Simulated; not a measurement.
# Cu4Pb2, r2SCAN: a self-consistent calculation at fixed positions

Program: an electronic-structure code (development build), plane waves with its own PAW datasets. The cell is a known structure type with other elements put in, then strained and with its atoms displaced. It was generated, and needn't be a real material.

## Input

Lengths are in Å, energies in eV and positions fractional. Keys for the starting density, mixing and convergence are left out.

```yaml
crystal:
  lattice:
    - [2.288105, 3.900429, 0.016204]
    - [-2.214564, 3.85797, 0.04552]
    - [-0.035723, 0.043424, 5.458702]
  atoms:
    - { symbol: Cu, position: [0.332604, 0.331799, 0.247005] }
    - { symbol: Cu, position: [0.666047, 0.677338, 0.744039] }
    - { symbol: Cu, position: [0.990935, 0.994727, 0.995482] }
    - { symbol: Cu, position: [0.995136, 0.010721, 0.497557] }
    - { symbol: Pb, position: [0.327506, 0.340657, 0.758826] }
    - { symbol: Pb, position: [0.668979, 0.664495, 0.247843] }
kpoints:
  mp_grid: { grid: [5, 5, 4], shift: [0.5, 0.5, 0.5] }
magnetization:
  spin_polarized: false
scf:
  occupations: { method: cold, width: 0.0374 }
  lower_state_search: "off"
hamiltonian:
  pseudopotentials: { kind: paw }
  xc: r2scan
basis:
  ecutwfc: 500
```

## Result

- Free energy: -50364.3413 eV per cell, -8394.0569 eV per atom (its zero depends on the PAW datasets)
- Energy extrapolated to zero smearing: -50364.3411 eV per cell
- Valence electrons: 104
- k-points at the start of the run: 50
- Spin: not polarised

Electrons near each atom are the smooth valence density's integral over a sphere (radii in Å: Cu 1.40, Pb 1.40). The spheres may overlap, only waves up to 11 Å⁻¹ are summed, and the values aren't ionic charges.

| Atom | Electrons |
|---|---|
| Cu 1 | 18.69 |
| Cu 2 | 18.68 |
| Cu 3 | 18.42 |
| Cu 4 | 18.40 |
| Pb 5 | 12.29 |
| Pb 6 | 12.30 |

Long-wave Fourier components of the smooth valence density, as its integral over the cell times exp(-iG·r), in electrons:

| h k l | d, Å | Re | Im |
|---|---|---|---|
| 0 0 1 | 5.458 | 0.45 | 0.20 |
| 1 0 0 | 3.926 | 7.07 | 1.24 |
| 1 1 0 | 3.878 | 5.62 | 1.32 |
| 0 1 0 | 3.862 | 7.26 | 0.04 |
| 1 0 -1 | 3.192 | 11.8 | -0.89 |
| 1 1 1 | 3.186 | 11.3 | 2.56 |
| 1 0 1 | 3.182 | -12.1 | -0.38 |
| 0 1 1 | 3.182 | -13.1 | 1.23 |
| 1 1 -1 | 3.138 | -11.6 | 3.24 |
| 0 1 -1 | 3.124 | 12.8 | -0.27 |
| 0 0 2 | 2.729 | -13.5 | 0.20 |
| 2 1 0 | 2.261 | 60.1 | 1.31 |
| 1 -1 0 | 2.251 | 59.9 | 2.61 |
| 0 1 2 | 2.249 | 42.8 | 0.65 |

This state isn't known to be the ground state.
